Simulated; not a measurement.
# O6Ba2Pb2, a composed functional: a self-consistent calculation at fixed positions

Program: an electronic-structure code (development build), plane waves with its own PAW datasets. The cell matches entry 1526064 of the Crystallography Open Database, at 1.033 times its volume per atom.

## Input

Lengths are in Å, energies in eV and positions fractional. Keys for the starting density, mixing and convergence are left out.

```yaml
crystal:
  lattice:
    - [0.041276, 4.286757, 4.31198]
    - [0.041276, -4.286757, 4.31198]
    - [4.282885, 0.0, -4.31198]
  atoms:
    - { symbol: O, position: [0.7235, 0.2765, 0.0] }
    - { symbol: O, position: [0.2765, 0.7235, 0.0] }
    - { symbol: Ba, position: [0.2532, 0.2532, 0.0042] }
    - { symbol: Ba, position: [0.7468, 0.7468, 0.9958] }
    - { symbol: Pb, position: [0.5, 0.0, 0.5] }
    - { symbol: Pb, position: [0.0, 0.5, 0.5] }
    - { symbol: O, position: [0.1926, 0.1926, 0.4476] }
    - { symbol: O, position: [0.8074, 0.8074, 0.5524] }
    - { symbol: O, position: [0.285, 0.715, 0.5] }
    - { symbol: O, position: [0.715, 0.285, 0.5] }
kpoints:
  mp_grid: { grid: [2, 2, 3], shift: [0, 0, 0] }
magnetization:
  spin_polarized: false
scf:
  occupations: { method: fermi_dirac, width: 0.014 }
hamiltonian:
  pseudopotentials: { kind: paw }
  xc:
    exchange: pbe
    correlation: pbe
    exx: { coeff: 0.401, omega: 0.156 }
basis:
  ecutwfc: 420
```

## Result

The hybrid ran on the mesh above. Its free energy and density were then corrected to a 4×4×4 mesh, by adding the change that a PBE run showed between the two meshes.

- Free energy: -39143.3090 eV per cell, -3914.3309 eV per atom (its zero depends on the PAW datasets)
- Valence electrons: 84
- k-points at the start of the run: 6
- Spin: not polarised

Electrons near each atom are the smooth valence density's integral over a sphere (radii in Å: O 0.95, Ba 1.40, Pb 1.40). The spheres may overlap, only waves up to 11 Å⁻¹ are summed, and the values aren't ionic charges.

| Atom | Electrons |
|---|---|
| O 1 | 5.69 |
| O 2 | 5.69 |
| Ba 3 | 7.33 |
| Ba 4 | 7.33 |
| Pb 5 | 12.08 |
| Pb 6 | 12.08 |
| O 7 | 5.68 |
| O 8 | 5.68 |
| O 9 | 5.69 |
| O 10 | 5.69 |

Long-wave Fourier components of the smooth valence density, as its integral over the cell times exp(-iG·r), in electrons:

| h k l | d, Å | Re | Im |
|---|---|---|---|
| 0 1 0 | 4.990 | -0.61 | 0.00 |
| 1 0 0 | 4.990 | -0.61 | 0.00 |
| 0 1 -1 | 4.958 | 0.32 | 0.00 |
| 1 0 -1 | 4.958 | 0.32 | 0.00 |
| 0 0 1 | 4.324 | -18.5 | 0.00 |
| 1 1 -1 | 4.312 | 18.2 | 0.00 |
| 1 -1 0 | 4.287 | -17.4 | 0.00 |
| 1 1 0 | 3.068 | -10.6 | 0.00 |
| 1 -1 1 | 3.044 | 12.9 | 0.00 |
| 1 -1 -1 | 3.044 | 12.9 | 0.00 |
| 0 2 -1 | 3.040 | -13.8 | 0.00 |
| 2 0 -1 | 3.040 | -13.8 | 0.00 |
| 1 1 -2 | 3.039 | -12.7 | 0.00 |
| 0 1 1 | 2.612 | -5.05 | 0.00 |

This state isn't known to be the ground state.
